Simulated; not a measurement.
# SnHf, a composed functional: a self-consistent calculation at fixed positions

Program: an electronic-structure code (development build), plane waves with its own PAW datasets. The cell is a known structure type with other elements put in, then strained and with its atoms displaced. It was generated, and needn't be a real material.

## Input

Lengths are in Å, energies in eV and positions fractional. Keys for the starting density, mixing and convergence are left out.

```yaml
crystal:
  lattice:
    - [0.000873, 2.804578, 2.805056]
    - [2.805169, 0.000848, 2.805081]
    - [2.806104, 2.805537, -8.7e-05]
  atoms:
    - { symbol: Sn, position: [0.988207, 0.006602, 0.999479] }
    - { symbol: Hf, position: [0.520558, 0.467163, 0.507174] }
kpoints:
  mp_grid: { grid: [3, 3, 3], shift: [0, 0, 0] }
magnetization:
  spin_polarized: false
scf:
  occupations: { method: fermi_dirac }
hamiltonian:
  pseudopotentials: { kind: paw }
  xc: { exchange: pbe, correlation: pbe, exx: { coeff: 0.081 } }
basis:
  ecutwfc: 420
```

## Result

The hybrid ran on the mesh above. Its free energy and density were then corrected to a 6×6×6 mesh, by adding the change that a PBE run showed between the two meshes.

- Free energy: -21745.9157 eV per cell, -10872.9579 eV per atom (its zero depends on the PAW datasets)
- Valence electrons: 40
- k-points at the start of the run: 14
- Spin: not polarised

Electrons near each atom are the smooth valence density's integral over a sphere (radii in Å: Sn 1.40, Hf 1.40). The spheres may overlap, only waves up to 11 Å⁻¹ are summed, and the values aren't ionic charges.

| Atom | Electrons |
|---|---|
| Sn 1 | 12.73 |
| Hf 2 | 24.02 |

Long-wave Fourier components of the smooth valence density, as its integral over the cell times exp(-iG·r), in electrons:

| h k l | d, Å | Re | Im |
|---|---|---|---|
| 0 0 1 | 3.240 | -9.42 | 0.85 |
| 1 1 1 | 3.240 | -9.44 | -0.27 |
| 0 1 0 | 3.238 | -9.06 | -4.10 |
| 1 0 0 | 3.238 | -9.31 | 3.01 |
| 0 1 1 | 2.805 | 24.0 | 2.35 |
| 1 1 0 | 2.805 | 24.2 | 1.53 |
| 1 0 1 | 2.805 | 23.9 | -2.26 |
| 1 1 2 | 1.984 | 17.1 | 0.04 |
| 1 0 -1 | 1.984 | 17.1 | -0.65 |
| 1 2 1 | 1.984 | 16.8 | 2.81 |
| 0 1 -1 | 1.983 | 16.8 | 2.76 |
| 2 1 1 | 1.983 | 17.0 | -0.60 |
| 1 -1 0 | 1.983 | 16.5 | -3.37 |
| 0 1 2 | 1.692 | -5.64 | -1.25 |

This state isn't known to be the ground state.
